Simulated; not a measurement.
# Tl2, PBE with spin-orbit coupling: a self-consistent calculation at fixed positions

Program: an electronic-structure code (development build), plane waves with its own PAW datasets. The cell is a known structure type with other elements put in, then strained and with its atoms displaced. It was generated, and needn't be a real material.

## Input

Lengths are in Å, energies in eV and positions fractional. Keys for the starting density, mixing and convergence are left out.

```yaml
crystal:
  lattice:
    - [3.414977, -0.007971, 0.004189]
    - [-1.714392, 2.941508, -0.004303]
    - [0.007777, -0.004733, 6.314514]
  atoms:
    - { symbol: Tl, position: [0.318882, 0.648628, 0.254251] }
    - { symbol: Tl, position: [0.670876, 0.345686, 0.759005] }
kpoints:
  mp_grid: { grid: [6, 6, 3], shift: [0.0, 0.0, 0.0] }
magnetization:
  noncollinear: true
  spin_orbit: true
scf:
  occupations: { method: fermi_dirac }
hamiltonian:
  pseudopotentials: { kind: paw_fr }
  xc: pbe
basis:
  ecutwfc: 420
```

## Result

- Free energy: -22959.8206 eV per cell, -11479.9103 eV per atom (its zero depends on the PAW datasets)
- Energy extrapolated to zero smearing: -22959.7927 eV per cell
- Valence electrons: 26
- k-points at the start of the run: 56
- Spin: spinor wavefunctions, with every site's spin moment under 0.01 μB

Electrons near each atom are the smooth valence density's integral over a sphere (radii in Å: Tl 1.40). The spheres may overlap, only waves up to 11 Å⁻¹ are summed, and the values aren't ionic charges.

| Atom | Electrons |
|---|---|
| Tl 1 | 11.23 |
| Tl 2 | 11.23 |

Long-wave Fourier components of the smooth valence density, as its integral over the cell times exp(-iG·r), in electrons:

| h k l | d, Å | Re | Im |
|---|---|---|---|
| 0 0 1 | 6.314 | 0.33 | -0.01 |
| 0 0 2 | 3.157 | -14.5 | 1.21 |
| 1 -1 0 | 2.958 | -6.33 | -0.09 |
| 1 0 0 | 2.946 | -6.04 | -0.19 |
| 0 1 0 | 2.938 | -7.80 | -0.14 |
| 1 -1 1 | 2.682 | 10.6 | -0.29 |
| 1 -1 -1 | 2.676 | -10.7 | -0.60 |
| 1 0 1 | 2.671 | -10.8 | 0.10 |
| 1 0 -1 | 2.669 | 10.6 | 0.78 |
| 0 1 -1 | 2.665 | -9.83 | -0.59 |
| 0 1 1 | 2.662 | 9.63 | -0.23 |
| 1 -1 2 | 2.162 | 4.33 | -0.30 |
| 1 -1 -2 | 2.156 | 3.84 | 0.38 |
| 1 0 2 | 2.156 | 3.68 | -0.19 |

This state isn't known to be the ground state.
